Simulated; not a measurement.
# Sb2Sr2Be2, a composed functional: a self-consistent calculation at fixed positions

Program: an electronic-structure code (development build), plane waves with its own PAW datasets. The cell is a known structure type with other elements put in, at an estimated volume. It was generated, and needn't be a real material.

## Input

Lengths are in Å, energies in eV and positions fractional. Keys for the starting density, mixing and convergence are left out.

```yaml
crystal:
  lattice:
    - [4.355099, 0.0, 0.0]
    - [-2.177549, 3.77163, 0.0]
    - [0.0, 0.0, 8.129386]
  atoms:
    - { symbol: Sb, position: [0.3333, 0.6667, 0.25] }
    - { symbol: Sb, position: [0.6666, 0.3333, 0.75] }
    - { symbol: Sr, position: [0.0, 0.0, 0.0] }
    - { symbol: Sr, position: [0.0, 0.0, 0.5] }
    - { symbol: Be, position: [0.3333, 0.6667, 0.75] }
    - { symbol: Be, position: [0.6666, 0.3333, 0.25] }
kpoints:
  mp_grid: { grid: [3, 3, 1], shift: [0, 0, 0] }
magnetization:
  spin_polarized: false
scf:
  occupations: { method: gaussian, width: 0.1113 }
hamiltonian:
  pseudopotentials: { kind: paw }
  xc: { preset: r2scan0, exx: 0.247 }
basis:
  ecutwfc: 500
```

## Result

The hybrid ran on the mesh above. Its free energy and density were then corrected to a 5×5×3 mesh, by adding the change that an r2SCAN run showed between the two meshes.

- Free energy: -20297.1898 eV per cell, -3382.8650 eV per atom (its zero depends on the PAW datasets)
- Valence electrons: 54
- k-points at the start of the run: 4
- Spin: not polarised

Electrons near each atom are the smooth valence density's integral over a sphere (radii in Å: Sb 1.40, Sr 1.40, Be 1.31). The spheres may overlap, only waves up to 11 Å⁻¹ are summed, and the values aren't ionic charges.

| Atom | Electrons |
|---|---|
| Sb 1 | 13.35 |
| Sb 2 | 13.35 |
| Sr 3 | 8.14 |
| Sr 4 | 8.14 |
| Be 5 | 1.74 |
| Be 6 | 1.74 |

Long-wave Fourier components of the smooth valence density, as its integral over the cell times exp(-iG·r), in electrons:

| h k l | d, Å | Re | Im |
|---|---|---|---|
| 0 0 2 | 4.065 | -11.3 | 0.00 |
| 0 1 0 | 3.772 | 0.15 | 0.00 |
| 1 0 0 | 3.772 | 0.15 | 0.00 |
| 1 -1 0 | 3.772 | 0.15 | 0.00 |
| 0 1 1 | 3.421 | 15.8 | 0.00 |
| 0 1 -1 | 3.421 | -15.8 | 0.00 |
| 1 0 1 | 3.421 | -15.8 | 0.00 |
| 1 0 -1 | 3.421 | 15.8 | 0.00 |
| 1 -1 1 | 3.421 | 15.8 | 0.00 |
| 1 -1 -1 | 3.421 | -15.8 | 0.00 |
| 0 1 2 | 2.765 | 17.0 | 0.00 |
| 0 1 -2 | 2.765 | 17.0 | 0.00 |
| 1 0 2 | 2.765 | 17.0 | 0.00 |
| 1 0 -2 | 2.765 | 17.0 | 0.00 |

This state isn't known to be the ground state.
